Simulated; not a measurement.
# O2Np2I2, PBEsol +U with spin-orbit coupling: a self-consistent calculation at fixed positions

Program: an electronic-structure code (development build), plane waves with its own PAW datasets. The cell matches entry 4031410 of the Crystallography Open Database, at 1.003 times its volume per atom.

## Input

Lengths are in Å, energies in eV and positions fractional. Keys for the starting density, mixing and convergence are left out.

```yaml
crystal:
  lattice:
    - [4.055321, 0.0, 0.0]
    - [0.0, 4.055321, 0.0]
    - [0.0, 0.0, 9.202805]
  atoms:
    - { symbol: O, position: [0.0, 0.0, 0.0] }
    - { symbol: O, position: [0.5, 0.5, 0.0] }
    - { symbol: Np, position: [0.0, 0.5, 0.1311], spin: 3, spin_axis: [0.0, 0.0, 1.0] }
    - { symbol: Np, position: [0.5, 0.0, 0.8689], spin: -3, spin_axis: [0.0, 0.0, 1.0] }
    - { symbol: I, position: [0.0, 0.5, 0.6699] }
    - { symbol: I, position: [0.5, 0.0, 0.3301] }
kpoints:
  mp_grid: { grid: [5, 5, 2], shift: [0.5, 0.5, 0.0] }
magnetization:
  noncollinear: true
  spin_orbit: true
scf:
  occupations: { method: fermi_dirac, width: 0.0283 }
hamiltonian:
  pseudopotentials: { kind: paw_fr }
  xc: pbesol
  hubbard:
    projectors: all-electron-ortho-atomic
    sites: [{ species: Np, l: f, u_eff: 3.76 }]
basis:
  ecutwfc: 420
```

## Result

- Free energy: -44928.8883 eV per cell, -7488.1480 eV per atom (its zero depends on the PAW datasets)
- Energy extrapolated to zero smearing: -44928.8883 eV per cell
- Valence electrons: 76
- k-points at the start of the run: 12
- Spin: spinor wavefunctions
- Total spin moment of the cell: about (0.0, 0.0, 0.0) μB

Electrons near each atom are the smooth valence density's integral over a sphere (radii in Å: O 0.95, Np 1.40, I 1.40). The spheres may overlap, only waves up to 11 Å⁻¹ are summed, and the values aren't ionic charges. The spin moments are the program's own, under a smooth weight round each atom that overlaps its neighbours', so an atom can show some of a neighbour's spin and they needn't add up to the total.

| Atom | Electrons | Spin moment (x, y, z), μB |
|---|---|---|
| O 1 | 5.72 | 0.00, 0.00, 0.00 |
| O 2 | 5.72 | 0.00, 0.00, 0.00 |
| Np 3 | 12.10 | 0.00, 0.00, 2.96 |
| Np 4 | 12.10 | 0.00, 0.00, -2.96 |
| I 5 | 15.13 | 0.00, 0.00, 0.01 |
| I 6 | 15.13 | 0.00, 0.00, -0.01 |

Eigenvalues of the Hubbard occupation matrices (spin and orbital together):

- Np 3 5f: 0.01 0.01 0.01 0.02 0.02 0.02 0.02 0.03 0.03 0.04 0.98 0.99 0.99 0.99
- Np 4 5f: 0.01 0.01 0.01 0.02 0.02 0.02 0.02 0.03 0.03 0.04 0.98 0.99 0.99 0.99

Long-wave Fourier components of the smooth valence density, as the integral over the cell of the density times exp(-iG·r), in electrons:

| h k l | d, Å | Re | Im |
|---|---|---|---|
| 0 0 1 | 9.203 | 14.6 | 0.00 |
| 0 0 2 | 4.601 | -5.02 | 0.00 |
| 0 1 1 | 3.711 | 0.00 | -8.46 |
| 0 1 -1 | 3.711 | 0.00 | 8.46 |
| 1 0 1 | 3.711 | 0.00 | 8.46 |
| 1 0 -1 | 3.711 | 0.00 | -8.46 |
| 0 0 3 | 3.068 | 18.9 | 0.00 |
| 0 1 2 | 3.042 | 0.00 | 30.8 |
| 0 1 -2 | 3.042 | 0.00 | -30.8 |
| 1 0 2 | 3.042 | 0.00 | -30.8 |
| 1 0 -2 | 3.042 | 0.00 | 30.8 |
| 1 1 0 | 2.868 | -23.0 | 0.00 |
| 1 -1 0 | 2.868 | -23.0 | 0.00 |
| 1 1 1 | 2.738 | 9.52 | 0.00 |

This state isn't known to be the ground state. An open f shell has many self-consistent states, and a run often ends in a higher one.
